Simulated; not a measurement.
# Br5Nd, PBE: a self-consistent calculation at fixed positions

Program: an electronic-structure code (development build), plane waves with its own PAW datasets. The cell is a known structure type with other elements put in, at an estimated volume. It was generated, and needn't be a real material.

## Input

Lengths are in Å, energies in eV and positions fractional. Keys for the starting density, mixing and convergence are left out.

```yaml
crystal:
  lattice:
    - [0.0, 4.52652, 4.52652]
    - [4.52652, 0.0, 4.52652]
    - [4.52652, 4.52652, 0.0]
  atoms:
    - { symbol: Br, position: [0.25, 0.25, 0.25] }
    - { symbol: Nd, position: [0.0, 0.0, 0.0] }
    - { symbol: Br, position: [0.625, 0.625, 0.625] }
    - { symbol: Br, position: [0.125, 0.625, 0.625] }
    - { symbol: Br, position: [0.625, 0.625, 0.125] }
    - { symbol: Br, position: [0.625, 0.125, 0.625] }
kpoints:
  mp_grid: { grid: [4, 4, 4], shift: [0.0, 0.0, 0.0] }
magnetization:
  spin_polarized: false
scf:
  occupations: { method: fermi_dirac }
  lower_state_search: "off"
hamiltonian:
  pseudopotentials: { kind: paw }
  xc: pbe
basis:
  ecutwfc: 420
```

## Result

- Free energy: -21248.0381 eV per cell, -3541.3397 eV per atom (its zero depends on the PAW datasets)
- Energy extrapolated to zero smearing: -21247.5840 eV per cell
- Valence electrons: 49
- k-points at the start of the run: 8
- Spin: not polarised

Electrons near each atom are the smooth valence density's integral over a sphere (radii in Å: Br 1.40, Nd 1.40). The spheres may overlap, only waves up to 11 Å⁻¹ are summed, and the values aren't ionic charges.

| Atom | Electrons |
|---|---|
| Br 1 | 5.97 |
| Nd 2 | 11.22 |
| Br 3 | 5.90 |
| Br 4 | 5.90 |
| Br 5 | 5.90 |
| Br 6 | 5.90 |

Long-wave Fourier components of the smooth valence density, as its integral over the cell times exp(-iG·r), in electrons:

| h k l | d, Å | Re | Im |
|---|---|---|---|
| 1 1 1 | 5.227 | 2.72 | -2.02 |
| 0 0 1 | 5.227 | 2.72 | 2.02 |
| 0 1 0 | 5.227 | 2.72 | 2.02 |
| 1 0 0 | 5.227 | 2.72 | 2.02 |
| 0 1 1 | 4.527 | 4.40 | 0.00 |
| 1 0 1 | 4.527 | 4.40 | 0.00 |
| 1 1 0 | 4.527 | 4.40 | 0.00 |
| 1 1 2 | 3.201 | 10.1 | 0.00 |
| 1 2 1 | 3.201 | 10.1 | 0.00 |
| 1 -1 0 | 3.201 | 10.1 | 0.00 |
| 2 1 1 | 3.201 | 10.1 | 0.00 |
| 0 1 -1 | 3.201 | 10.1 | 0.00 |
| 1 0 -1 | 3.201 | 10.1 | 0.00 |
| 0 1 2 | 2.730 | 9.19 | 5.64 |

This state isn't known to be the ground state.
